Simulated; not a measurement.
# Ir5RhP6Ca3, PBE: a self-consistent calculation at fixed positions

Program: an electronic-structure code (development build), plane waves with its own PAW datasets. The cell is a crystal's, with a point defect. It was generated, and needn't be a real material.

## Input

Lengths are in Å, energies in eV and positions fractional. Keys for the starting density, mixing and convergence are left out.

```yaml
crystal:
  lattice:
    - [6.579077, 0.063576, -0.021996]
    - [-3.23448, 5.671728, 0.033368]
    - [-0.023397, 0.027475, 6.876338]
  atoms:
    - { symbol: Ir, position: [0.133577, 0.006909, 0.148527] }
    - { symbol: Ir, position: [0.996551, 0.135652, 0.842648] }
    - { symbol: Ir, position: [0.852578, 0.85817, 0.480856] }
    - { symbol: Ir, position: [0.519211, 0.980877, 0.674874] }
    - { symbol: Rh, position: [0.980147, 0.518063, 0.341749] }
    - { symbol: Ir, position: [0.474767, 0.472919, 0.985244] }
    - { symbol: P, position: [0.217292, 0.862214, 0.4536] }
    - { symbol: P, position: [0.095643, 0.329879, 0.132472] }
    - { symbol: P, position: [0.663801, 0.764344, 0.787423] }
    - { symbol: P, position: [0.904872, 0.239783, 0.56743] }
    - { symbol: P, position: [0.331879, 0.112548, 0.854377] }
    - { symbol: P, position: [0.785211, 0.654357, 0.206173] }
    - { symbol: Ca, position: [0.584203, 0.974506, 0.174858] }
    - { symbol: Ca, position: [0.006864, 0.626861, 0.840019] }
    - { symbol: Ca, position: [0.395983, 0.376387, 0.512962] }
kpoints:
  mp_grid: { grid: [3, 3, 3], shift: [0.5, 0.5, 0.5] }
magnetization:
  spin_polarized: false
scf:
  occupations: { method: fermi_dirac }
  lower_state_search: "off"
hamiltonian:
  pseudopotentials: { kind: paw }
  xc: pbe
basis:
  ecutwfc: 420
```

## Result

- Free energy: -76075.7355 eV per cell, -5071.7157 eV per atom (its zero depends on the PAW datasets)
- Energy extrapolated to zero smearing: -76075.7017 eV per cell
- Valence electrons: 162
- k-points at the start of the run: 14
- Spin: not polarised

Electrons near each atom are the smooth valence density's integral over a sphere (radii in Å: Ir 1.40, Rh 1.40, P 1.39, Ca 1.40). The spheres may overlap, only waves up to 11 Å⁻¹ are summed, and the values aren't ionic charges.

| Atom | Electrons |
|---|---|
| Ir 1 | 16.45 |
| Ir 2 | 16.58 |
| Ir 3 | 16.34 |
| Ir 4 | 16.47 |
| Rh 5 | 17.02 |
| Ir 6 | 16.41 |
| P 7 | 5.27 |
| P 8 | 5.33 |
| P 9 | 5.64 |
| P 10 | 5.36 |
| P 11 | 5.61 |
| P 12 | 5.63 |
| Ca 13 | 8.49 |
| Ca 14 | 8.55 |
| Ca 15 | 8.50 |

Long-wave Fourier components of the smooth valence density, as its integral over the cell times exp(-iG·r), in electrons:

| h k l | d, Å | Re | Im |
|---|---|---|---|
| 0 0 1 | 6.876 | 1.78 | 1.76 |
| 1 0 0 | 5.747 | 17.5 | 1.16 |
| 0 1 0 | 5.703 | 17.0 | 2.36 |
| 1 -1 0 | 5.651 | 18.3 | -0.57 |
| 1 0 -1 | 4.414 | -2.17 | 0.42 |
| 0 1 1 | 4.407 | 3.67 | -1.63 |
| 1 0 1 | 4.405 | -8.35 | -28.2 |
| 1 -1 -1 | 4.387 | 29.4 | -0.73 |
| 0 1 -1 | 4.372 | -10.5 | -22.8 |
| 1 -1 1 | 4.345 | 1.51 | 0.56 |
| 0 0 2 | 3.438 | 1.29 | 5.04 |
| 1 1 0 | 3.320 | -14.0 | 3.89 |
| 2 -1 0 | 3.289 | -11.3 | -9.48 |
| 1 -2 0 | 3.264 | -9.03 | 14.9 |

This state isn't known to be the ground state.
